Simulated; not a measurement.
# Fe2C2O6, PBE +U: a self-consistent calculation at fixed positions

Program: an electronic-structure code (development build), plane waves with its own PAW datasets. The cell is a known structure type with other elements put in, at an estimated volume. It was generated, and needn't be a real material.

## Input

Lengths are in Å, energies in eV and positions fractional. Keys for the starting density, mixing and convergence are left out.

```yaml
crystal:
  lattice:
    - [4.45786, 0.0, 0.0]
    - [-2.22893, 3.860621, 0.0]
    - [-2.22893, 1.286871, 4.816313]
  atoms:
    - { symbol: Fe, position: [0.0, 0.0, 0.0], spin: 4.0 }
    - { symbol: Fe, position: [0.5, 0.5, 0.5], spin: 4.0 }
    - { symbol: C, position: [0.25, 0.75, 0.75] }
    - { symbol: C, position: [0.75, 0.25, 0.25] }
    - { symbol: O, position: [0.529, 0.75, 0.75] }
    - { symbol: O, position: [0.25, 0.029, 0.75] }
    - { symbol: O, position: [0.971, 0.471, 0.75] }
    - { symbol: O, position: [0.471, 0.25, 0.25] }
    - { symbol: O, position: [0.75, 0.971, 0.25] }
    - { symbol: O, position: [0.029, 0.529, 0.25] }
kpoints:
  mp_grid: { grid: [5, 5, 4], shift: [0.5, 0.5, 0.0] }
magnetization:
  spin_polarized: true
scf:
  occupations: { method: fermi_dirac, width: 0.0654 }
hamiltonian:
  pseudopotentials: { kind: paw }
  xc: pbe
  hubbard:
    projectors: all-electron-ortho-atomic
    sites: [{ species: Fe, l: d, u: 5.07, j: 0.41 }]
    double_counting: amf
basis:
  ecutwfc: 420
```

## Result

- Free energy: -12870.7852 eV per cell, -1287.0785 eV per atom (its zero depends on the PAW datasets)
- Energy extrapolated to zero smearing: -12870.7852 eV per cell
- Valence electrons: 76
- k-points at the start of the run: 51 (the crystal's symmetry wasn't imposed)
- Spin: collinear
- Total spin moment of the cell: about 0.0 μB

Electrons near each atom are the smooth valence density's integral over a sphere (radii in Å: Fe 1.40, C 1.06, O 0.95). The spheres may overlap, only waves up to 11 Å⁻¹ are summed, and the values aren't ionic charges. The spin moments are the program's own, from other spheres that don't overlap.

| Atom | Electrons | Spin moment, μB |
|---|---|---|
| Fe 1 | 15.99 | -0.01 |
| Fe 2 | 15.99 | 0.01 |
| C 3 | 6.53 | 0.00 |
| C 4 | 6.53 | 0.00 |
| O 5 | 6.11 | 0.01 |
| O 6 | 6.11 | 0.00 |
| O 7 | 6.11 | -0.01 |
| O 8 | 6.11 | 0.01 |
| O 9 | 6.11 | 0.00 |
| O 10 | 6.11 | -0.01 |

Long-wave Fourier components of the smooth valence density, as its integral over the cell times exp(-iG·r), in electrons:

| h k l | d, Å | Re | Im |
|---|---|---|---|
| 1 0 -1 | 3.405 | 13.5 | 0.00 |
| 1 -1 0 | 3.405 | 13.5 | 0.00 |
| 0 1 1 | 3.405 | 13.5 | 0.00 |
| 0 1 -1 | 2.638 | 29.7 | 0.00 |
| 1 0 1 | 2.638 | 29.7 | 0.00 |
| 1 -1 -2 | 2.638 | 29.7 | 0.00 |
| 0 0 2 | 2.408 | -6.03 | 0.00 |
| 1 1 0 | 2.229 | 12.2 | 0.00 |
| 1 -2 -1 | 2.229 | 12.2 | 0.00 |
| 2 -1 -1 | 2.229 | 12.2 | 0.00 |
| 1 1 -1 | 2.023 | -14.4 | 0.00 |
| 1 -2 0 | 2.023 | 14.4 | 0.00 |
| 2 -1 0 | 2.023 | -14.4 | 0.00 |
| 2 -1 -2 | 2.023 | 14.4 | 0.00 |

This state isn't known to be the ground state.
